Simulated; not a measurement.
# Ti, r2SCAN: a self-consistent calculation at fixed positions

Program: an electronic-structure code (development build), plane waves with its own PAW datasets. The system is an isolated atom, molecule or cluster in a periodic box.

## Input

Lengths are in Å, energies in eV and positions fractional. Keys for the starting density, mixing and convergence are left out.

```yaml
crystal:
  lattice:
    - [10.481992, 0.0, 0.0]
    - [0.0, 10.835488, 0.0]
    - [0.0, 0.0, 10.289915]
  atoms:
    - { symbol: Ti, position: [0.5, 0.5, 0.5], spin: 2.0 }
kpoints:
  mp_grid: { grid: [1, 1, 1], shift: [0.0, 0.0, 0.0] }
magnetization:
  spin_polarized: true
scf:
  occupations: { method: fermi_dirac }
hamiltonian:
  pseudopotentials: { kind: paw }
  xc: r2scan
basis:
  ecutwfc: 500
```

## Result

- Free energy: -2499.7092 eV per cell, -2499.7092 eV per atom (its zero depends on the PAW datasets)
- Energy extrapolated to zero smearing: -2499.7085 eV per cell
- Valence electrons: 12
- k-points at the start of the run: 1 (the crystal's symmetry wasn't imposed)
- Spin: collinear
- Total spin moment of the cell: about 4.0 μB

Electrons near each atom are the smooth valence density's integral over a sphere (radii in Å: Ti 1.40). The spheres may overlap, only waves up to 11 Å⁻¹ are summed, and the values aren't ionic charges. The spin moments are the program's own, from other spheres that don't overlap.

| Atom | Electrons | Spin moment, μB |
|---|---|---|
| Ti 1 | 10.62 | 3.99 |

Long-wave Fourier components of the smooth valence density, as its integral over the cell times exp(-iG·r), in electrons:

| h k l | d, Å | Re | Im |
|---|---|---|---|
| 0 1 0 | 10.835 | -11.4 | 0.00 |
| 1 0 0 | 10.482 | -11.4 | 0.00 |
| 0 0 1 | 10.290 | -11.3 | 0.00 |
| 1 1 0 | 7.534 | 10.8 | 0.00 |
| 1 -1 0 | 7.534 | 10.8 | 0.00 |
| 0 1 1 | 7.462 | 10.8 | 0.00 |
| 0 1 -1 | 7.462 | 10.8 | 0.00 |
| 1 0 1 | 7.343 | 10.8 | 0.00 |
| 1 0 -1 | 7.343 | 10.8 | 0.00 |
| 1 1 1 | 6.079 | -10.3 | 0.00 |
| 1 1 -1 | 6.079 | -10.4 | 0.00 |
| 1 -1 1 | 6.079 | -10.3 | 0.00 |
| 1 -1 -1 | 6.079 | -10.3 | 0.00 |
| 0 2 0 | 5.418 | 10.0 | 0.00 |

This state isn't known to be the ground state.
